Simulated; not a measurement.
# Cr3PB4, PBE: a self-consistent calculation at fixed positions

Program: an electronic-structure code (development build), plane waves with its own PAW datasets. The cell is a known structure type with other elements put in, then strained and with its atoms displaced. It was generated, and needn't be a real material.

## Input

Lengths are in Å, energies in eV and positions fractional. Keys for the starting density, mixing and convergence are left out.

```yaml
crystal:
  lattice:
    - [3.082538, -0.038269, -0.103382]
    - [-0.038556, 3.136989, 0.006832]
    - [-0.281711, 0.018477, 8.395551]
  atoms:
    - { symbol: Cr, position: [0.466879, 0.983844, 0.961383] }
    - { symbol: Cr, position: [0.019839, 0.020557, 0.299969] }
    - { symbol: Cr, position: [0.044526, 0.050019, 0.65089] }
    - { symbol: P, position: [0.443014, 0.491395, 0.489187] }
    - { symbol: B, position: [0.012456, 0.529503, 0.079775] }
    - { symbol: B, position: [0.045372, 0.516089, 0.888971] }
    - { symbol: B, position: [0.427613, 0.511161, 0.219393] }
    - { symbol: B, position: [0.504004, 0.480366, 0.791397] }
kpoints:
  mp_grid: { grid: [6, 6, 2], shift: [0.0, 0.0, 0.5] }
magnetization:
  spin_polarized: false
scf:
  occupations: { method: fermi_dirac }
  lower_state_search: "off"
hamiltonian:
  pseudopotentials: { kind: paw }
  xc: pbe
basis:
  ecutwfc: 420
```

## Result

- Free energy: -11511.8435 eV per cell, -1438.9804 eV per atom (its zero depends on the PAW datasets)
- Energy extrapolated to zero smearing: -11511.7348 eV per cell
- Valence electrons: 59
- k-points at the start of the run: 36
- Spin: not polarised

Electrons near each atom are the smooth valence density's integral over a sphere (radii in Å: Cr 1.40, P 1.39, B 1.15). The spheres may overlap, only waves up to 11 Å⁻¹ are summed, and the values aren't ionic charges.

| Atom | Electrons |
|---|---|
| Cr 1 | 13.94 |
| Cr 2 | 13.61 |
| Cr 3 | 13.50 |
| P 4 | 4.73 |
| B 5 | 3.24 |
| B 6 | 3.57 |
| B 7 | 3.02 |
| B 8 | 3.21 |

Long-wave Fourier components of the smooth valence density, as its integral over the cell times exp(-iG·r), in electrons:

| h k l | d, Å | Re | Im |
|---|---|---|---|
| 0 0 1 | 8.381 | 2.33 | 1.45 |
| 0 0 2 | 4.191 | -2.00 | 2.16 |
| 0 1 0 | 3.136 | 20.6 | -3.06 |
| 1 0 0 | 3.077 | 7.69 | -7.77 |
| 1 0 -1 | 2.953 | -14.7 | 3.61 |
| 0 1 1 | 2.940 | 1.07 | 3.91 |
| 0 1 -1 | 2.934 | -1.46 | 2.92 |
| 1 0 1 | 2.828 | -12.4 | -3.45 |
| 0 0 3 | 2.794 | 18.8 | 13.6 |
| 1 0 -2 | 2.563 | -14.3 | 6.75 |
| 0 1 2 | 2.515 | -3.97 | 3.32 |
| 0 1 -2 | 2.507 | 0.17 | 1.82 |
| 1 0 2 | 2.404 | -14.8 | -6.38 |
| 1 -1 0 | 2.224 | 7.76 | 0.06 |

This state isn't known to be the ground state.
